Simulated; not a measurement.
# O4Pt2Rh, PBE: a self-consistent calculation at fixed positions

Program: an electronic-structure code (development build), plane waves with its own PAW datasets. The cell is a crystal's, with a point defect. It was generated, and needn't be a real material.

## Input

Lengths are in Å, energies in eV and positions fractional. Keys for the starting density, mixing and convergence are left out.

```yaml
crystal:
  lattice:
    - [-2.962451, 2.976251, 2.932986]
    - [3.052374, -3.062308, 3.108966]
    - [3.029005, 3.128862, -3.019043]
  atoms:
    - { symbol: O, position: [0.451872, 0.421667, 0.45123] }
    - { symbol: O, position: [0.003127, 0.996855, 0.56704] }
    - { symbol: O, position: [0.518027, 0.958981, 0.018558] }
    - { symbol: O, position: [0.030919, 0.478628, 0.003538] }
    - { symbol: Pt, position: [0.055963, 0.5167, 0.539693] }
    - { symbol: Rh, position: [0.453255, 0.005887, 0.494737] }
    - { symbol: Pt, position: [0.523415, 0.439434, 0.029548] }
kpoints:
  mp_grid: { grid: [4, 4, 4], shift: [0.0, 0.5, 0.5] }
magnetization:
  spin_polarized: false
scf:
  occupations: { method: fermi_dirac }
  lower_state_search: "off"
hamiltonian:
  pseudopotentials: { kind: paw }
  xc: pbe
basis:
  ecutwfc: 420
```

## Result

- Free energy: -33701.3323 eV per cell, -4814.4760 eV per atom (its zero depends on the PAW datasets)
- Energy extrapolated to zero smearing: -33701.1354 eV per cell
- Valence electrons: 77
- k-points at the start of the run: 32
- Spin: not polarised

Electrons near each atom are the smooth valence density's integral over a sphere (radii in Å: O 0.95, Pt 1.40, Rh 1.40). The spheres may overlap, only waves up to 11 Å⁻¹ are summed, and the values aren't ionic charges.

| Atom | Electrons |
|---|---|
| O 1 | 5.31 |
| O 2 | 5.26 |
| O 3 | 5.26 |
| O 4 | 5.26 |
| Pt 5 | 16.34 |
| Rh 6 | 15.54 |
| Pt 7 | 16.34 |

Long-wave Fourier components of the smooth valence density, as its integral over the cell times exp(-iG·r), in electrons:

| h k l | d, Å | Re | Im |
|---|---|---|---|
| 0 0 1 | 4.356 | -12.3 | 0.28 |
| 0 1 -1 | 4.355 | -11.0 | -4.67 |
| 0 1 0 | 4.350 | -12.7 | -5.87 |
| 1 -1 0 | 4.259 | -13.3 | -5.49 |
| 1 0 0 | 4.231 | -12.9 | -8.49 |
| 1 0 -1 | 4.221 | -14.1 | 1.39 |
| 1 -1 1 | 3.051 | 11.6 | -3.46 |
| 1 -1 -1 | 3.039 | 15.0 | 2.41 |
| 1 1 -1 | 3.019 | 14.4 | -0.26 |
| 0 1 -2 | 2.516 | -7.51 | -6.03 |
| 0 1 1 | 2.513 | -10.1 | -0.56 |
| 0 2 -1 | 2.512 | -12.3 | 7.19 |
| 1 -2 1 | 2.503 | -3.25 | 15.9 |
| 1 -2 0 | 2.499 | -3.82 | 5.24 |

This state isn't known to be the ground state.
